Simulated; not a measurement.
# BaF2, PBEsol: a self-consistent calculation at fixed positions

Program: an electronic-structure code (development build), plane waves with its own PAW datasets. The cell is strained, with displaced atoms. It was generated, and needn't be a real material.

## Input

Lengths are in Å, energies in eV and positions fractional. Keys for the starting density, mixing and convergence are left out.

```yaml
crystal:
  lattice:
    - [-0.028135, 3.184402, 3.193612]
    - [3.123753, 0.024914, 3.140563]
    - [3.165892, 3.173492, -0.017225]
  atoms:
    - { symbol: Ba, position: [0.068633, 0.947796, 0.944579] }
    - { symbol: F, position: [0.189563, 0.297306, 0.281676] }
    - { symbol: F, position: [0.648722, 0.745117, 0.864821] }
kpoints:
  mp_grid: { grid: [5, 5, 5], shift: [0.5, 0.0, 0.0] }
magnetization:
  spin_polarized: false
scf:
  occupations: { method: fermi_dirac, width: 0.1418 }
  lower_state_search: "off"
hamiltonian:
  pseudopotentials: { kind: paw }
  xc: pbesol
basis:
  ecutwfc: 420
```

## Result

- Free energy: -7468.8167 eV per cell, -2489.6056 eV per atom (its zero depends on the PAW datasets)
- Energy extrapolated to zero smearing: -7468.8167 eV per cell
- Valence electrons: 24
- k-points at the start of the run: 63
- Spin: not polarised

Electrons near each atom are the smooth valence density's integral over a sphere (radii in Å: Ba 1.40, F 0.96). The spheres may overlap, only waves up to 11 Å⁻¹ are summed, and the values aren't ionic charges.

| Atom | Electrons |
|---|---|
| Ba 1 | 7.49 |
| F 2 | 6.70 |
| F 3 | 6.72 |

Long-wave Fourier components of the smooth valence density, as its integral over the cell times exp(-iG·r), in electrons:

| h k l | d, Å | Re | Im |
|---|---|---|---|
| 1 0 0 | 3.692 | 3.02 | -2.71 |
| 0 0 1 | 3.675 | 7.34 | 0.20 |
| 1 1 1 | 3.649 | 4.99 | 1.13 |
| 0 1 0 | 3.611 | 2.48 | 1.71 |
| 1 1 0 | 3.175 | -6.38 | -4.42 |
| 1 0 1 | 3.166 | -7.52 | -0.83 |
| 0 1 1 | 3.158 | -6.41 | 8.76 |
| 1 0 -1 | 2.264 | 5.96 | 5.71 |
| 2 1 1 | 2.255 | 9.77 | 3.36 |
| 1 1 2 | 2.241 | 8.80 | -3.60 |
| 1 -1 0 | 2.231 | 8.32 | 4.25 |
| 0 1 -1 | 2.229 | 9.30 | 2.55 |
| 1 2 1 | 2.215 | 9.79 | -1.04 |
| 2 1 0 | 1.930 | 2.66 | 2.03 |

This state isn't known to be the ground state.
